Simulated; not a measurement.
# Sr4Pb2As4, a composed functional: a self-consistent calculation at fixed positions

Program: an electronic-structure code (development build), plane waves with its own PAW datasets. The cell is a known structure type with other elements put in, at an estimated volume. It was generated, and needn't be a real material.

## Input

Lengths are in Å, energies in eV and positions fractional. Keys for the starting density, mixing and convergence are left out.

```yaml
crystal:
  lattice:
    - [4.468174, 0.0, 0.0]
    - [2.234087, -8.494344, 0.0]
    - [0.0, 0.0, -7.626518]
  atoms:
    - { symbol: Sr, position: [0.29708, 0.40584, 0.39476] }
    - { symbol: Sr, position: [0.70292, 0.59416, 0.89476] }
    - { symbol: Sr, position: [0.46603, 0.06794, 0.73448] }
    - { symbol: Sr, position: [0.53397, 0.93206, 0.23448] }
    - { symbol: Pb, position: [0.09575, 0.8085, 0.57788] }
    - { symbol: Pb, position: [0.90425, 0.1915, 0.07788] }
    - { symbol: As, position: [0.06294, 0.87412, 0.94128] }
    - { symbol: As, position: [0.93706, 0.12588, 0.44128] }
    - { symbol: As, position: [0.32509, 0.34982, 0.98596] }
    - { symbol: As, position: [0.67491, 0.65018, 0.48596] }
kpoints:
  mp_grid: { grid: [4, 2, 3], shift: [0.5, 0.0, 0.5] }
magnetization:
  spin_polarized: false
scf:
  occupations: { method: fermi_dirac }
  lower_state_search: "off"
hamiltonian:
  pseudopotentials: { kind: paw }
  xc: { exchange: rpw86, correlation: lyp }
basis:
  ecutwfc: 420
```

## Result

- Free energy: -57834.0482 eV per cell, -5783.4048 eV per atom (its zero depends on the PAW datasets)
- Energy extrapolated to zero smearing: -57834.0284 eV per cell
- Valence electrons: 128
- k-points at the start of the run: 8
- Spin: not polarised

Electrons near each atom are the smooth valence density's integral over a sphere (radii in Å: Sr 1.40, Pb 1.40, As 1.40). The spheres may overlap, only waves up to 11 Å⁻¹ are summed, and the values aren't ionic charges.

| Atom | Electrons |
|---|---|
| Sr 1 | 8.05 |
| Sr 2 | 8.05 |
| Sr 3 | 8.11 |
| Sr 4 | 8.11 |
| Pb 5 | 12.23 |
| Pb 6 | 12.23 |
| As 7 | 14.18 |
| As 8 | 14.18 |
| As 9 | 14.22 |
| As 10 | 14.22 |

Long-wave Fourier components of the smooth valence density, as its integral over the cell times exp(-iG·r), in electrons:

| h k l | d, Å | Re | Im |
|---|---|---|---|
| 0 1 0 | 8.494 | 13.9 | 0.00 |
| 0 1 1 | 5.675 | -13.9 | -15.3 |
| 0 1 -1 | 5.675 | 13.9 | -15.3 |
| 1 0 0 | 4.321 | 11.7 | 0.00 |
| 1 1 0 | 4.321 | 11.7 | 0.00 |
| 0 2 0 | 4.247 | -9.32 | 0.00 |
| 0 0 2 | 3.813 | 41.9 | 13.7 |
| 1 0 1 | 3.760 | 5.53 | -10.9 |
| 1 0 -1 | 3.760 | -5.53 | -10.9 |
| 1 1 1 | 3.760 | -5.53 | 10.9 |
| 1 1 -1 | 3.760 | 5.53 | 10.9 |
| 0 2 1 | 3.711 | -0.74 | 25.1 |
| 0 2 -1 | 3.711 | 0.74 | 25.1 |
| 1 2 0 | 3.508 | 26.1 | 0.00 |

This state isn't known to be the ground state.
